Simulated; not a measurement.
# RbF3V, PBE: a self-consistent calculation at fixed positions

Program: an electronic-structure code (development build), plane waves with its own PAW datasets. The cell is strained, with displaced atoms. It was generated, and needn't be a real material.

## Input

Lengths are in Å, energies in eV and positions fractional. Keys for the starting density, mixing and convergence are left out.

```yaml
crystal:
  lattice:
    - [4.212657, -0.022444, 0.012659]
    - [-0.022444, 4.082986, -0.056954]
    - [0.012659, -0.056954, 4.146227]
  atoms:
    - { symbol: Rb, position: [0.946926, 0.990729, 0.005575] }
    - { symbol: F, position: [0.527586, 0.467929, 0.954848] }
    - { symbol: F, position: [0.956153, 0.482848, 0.542161] }
    - { symbol: F, position: [0.513589, 0.991479, 0.484931] }
    - { symbol: V, position: [0.501669, 0.459976, 0.509366] }
kpoints:
  mp_grid: { grid: [4, 5, 4], shift: [0.0, 0.0, 0.0] }
magnetization:
  spin_polarized: true
scf:
  occupations: { method: fermi_dirac }
hamiltonian:
  pseudopotentials: { kind: paw }
  xc: pbe
basis:
  ecutwfc: 420
```

## Result

- Free energy: -8608.7441 eV per cell, -1721.7488 eV per atom (its zero depends on the PAW datasets)
- Energy extrapolated to zero smearing: -8608.7423 eV per cell
- Valence electrons: 43
- k-points at the start of the run: 42
- Spin: collinear
- Total spin moment of the cell: about 3.0 μB

Electrons near each atom are the smooth valence density's integral over a sphere (radii in Å: Rb 1.40, F 0.96, V 1.40). The spheres may overlap, only waves up to 11 Å⁻¹ are summed, and the values aren't ionic charges. The spin moments are the program's own, from other spheres that don't overlap.

| Atom | Electrons | Spin moment, μB |
|---|---|---|
| Rb 1 | 7.51 | 0.01 |
| F 2 | 6.78 | 0.04 |
| F 3 | 6.75 | 0.03 |
| F 4 | 6.76 | 0.04 |
| V 5 | 12.75 | 1.98 |

Long-wave Fourier components of the smooth valence density, as its integral over the cell times exp(-iG·r), in electrons:

| h k l | d, Å | Re | Im |
|---|---|---|---|
| 1 0 0 | 4.212 | -10.9 | 5.35 |
| 0 0 1 | 4.145 | -10.4 | 3.18 |
| 0 1 0 | 4.082 | -9.97 | -3.72 |
| 1 0 1 | 2.963 | 6.81 | 0.00 |
| 0 1 -1 | 2.949 | 6.16 | 5.61 |
| 1 -1 0 | 2.947 | 6.24 | -3.22 |
| 1 0 -1 | 2.946 | 7.89 | 0.49 |
| 1 1 0 | 2.916 | 6.70 | 1.80 |
| 0 1 1 | 2.869 | 7.17 | -2.50 |
| 1 -1 1 | 2.430 | 10.5 | 1.89 |
| 1 1 -1 | 2.403 | 9.00 | 0.16 |
| 1 -1 -1 | 2.375 | 8.44 | 0.29 |
| 1 1 1 | 2.367 | 9.59 | 2.02 |
| 2 0 0 | 2.106 | 19.6 | 1.28 |

This state isn't known to be the ground state.
